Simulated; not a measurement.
# Mo2Sn4, PBE0: a self-consistent calculation at fixed positions

Program: an electronic-structure code (development build), plane waves with its own PAW datasets. The cell is a known structure type with other elements put in, at an estimated volume. It was generated, and needn't be a real material.

## Input

Lengths are in Å, energies in eV and positions fractional. Keys for the starting density, mixing and convergence are left out.

```yaml
crystal:
  lattice:
    - [1.655531, 2.867462, 0.0]
    - [-1.655531, 2.867462, 0.0]
    - [0.0, 0.0, 13.015177]
  atoms:
    - { symbol: Mo, position: [0.33333, 0.33334, 0.25] }
    - { symbol: Mo, position: [0.66666, 0.66667, 0.75] }
    - { symbol: Sn, position: [0.33333, 0.33334, 0.625] }
    - { symbol: Sn, position: [0.66666, 0.66667, 0.125] }
    - { symbol: Sn, position: [0.33333, 0.33334, 0.875] }
    - { symbol: Sn, position: [0.66667, 0.66667, 0.375] }
kpoints:
  mp_grid: { grid: [4, 4, 1], shift: [0, 0, 0] }
magnetization:
  spin_polarized: false
scf:
  occupations: { method: gaussian, width: 0.0147 }
hamiltonian:
  pseudopotentials: { kind: paw }
  xc: pbe0
basis:
  ecutwfc: 420
```

## Result

The hybrid ran on the mesh above. Its free energy and density were then corrected to a 6×6×2 mesh, by adding the change that a PBE run showed between the two meshes.

- Free energy: -34018.4523 eV per cell, -5669.7420 eV per atom (its zero depends on the PAW datasets)
- Valence electrons: 84
- k-points at the start of the run: 4
- Spin: not polarised

Electrons near each atom are the smooth valence density's integral over a sphere (radii in Å: Mo 1.40, Sn 1.40). The spheres may overlap, only waves up to 11 Å⁻¹ are summed, and the values aren't ionic charges.

| Atom | Electrons |
|---|---|
| Mo 1 | 13.34 |
| Mo 2 | 13.34 |
| Sn 3 | 12.60 |
| Sn 4 | 12.60 |
| Sn 5 | 12.60 |
| Sn 6 | 12.60 |

Long-wave Fourier components of the smooth valence density, as its integral over the cell times exp(-iG·r), in electrons:

| h k l | d, Å | Re | Im |
|---|---|---|---|
| 0 0 2 | 6.508 | -24.6 | 0.00 |
| 0 0 4 | 3.254 | -18.1 | 0.00 |
| 1 1 0 | 2.868 | -23.1 | 0.00 |
| 0 1 0 | 2.868 | -23.1 | 0.00 |
| 1 0 0 | 2.868 | -23.1 | 0.00 |
| 1 1 1 | 2.800 | -6.12 | 0.00 |
| 1 1 -1 | 2.800 | 6.12 | 0.00 |
| 0 1 1 | 2.800 | 6.12 | 0.00 |
| 0 1 -1 | 2.800 | -6.12 | 0.00 |
| 1 0 1 | 2.800 | 6.12 | 0.00 |
| 1 0 -1 | 2.800 | -6.12 | 0.00 |
| 1 1 2 | 2.624 | 6.64 | 0.00 |
| 1 1 -2 | 2.624 | 6.64 | 0.00 |
| 0 1 2 | 2.624 | 6.64 | 0.00 |

This state isn't known to be the ground state.
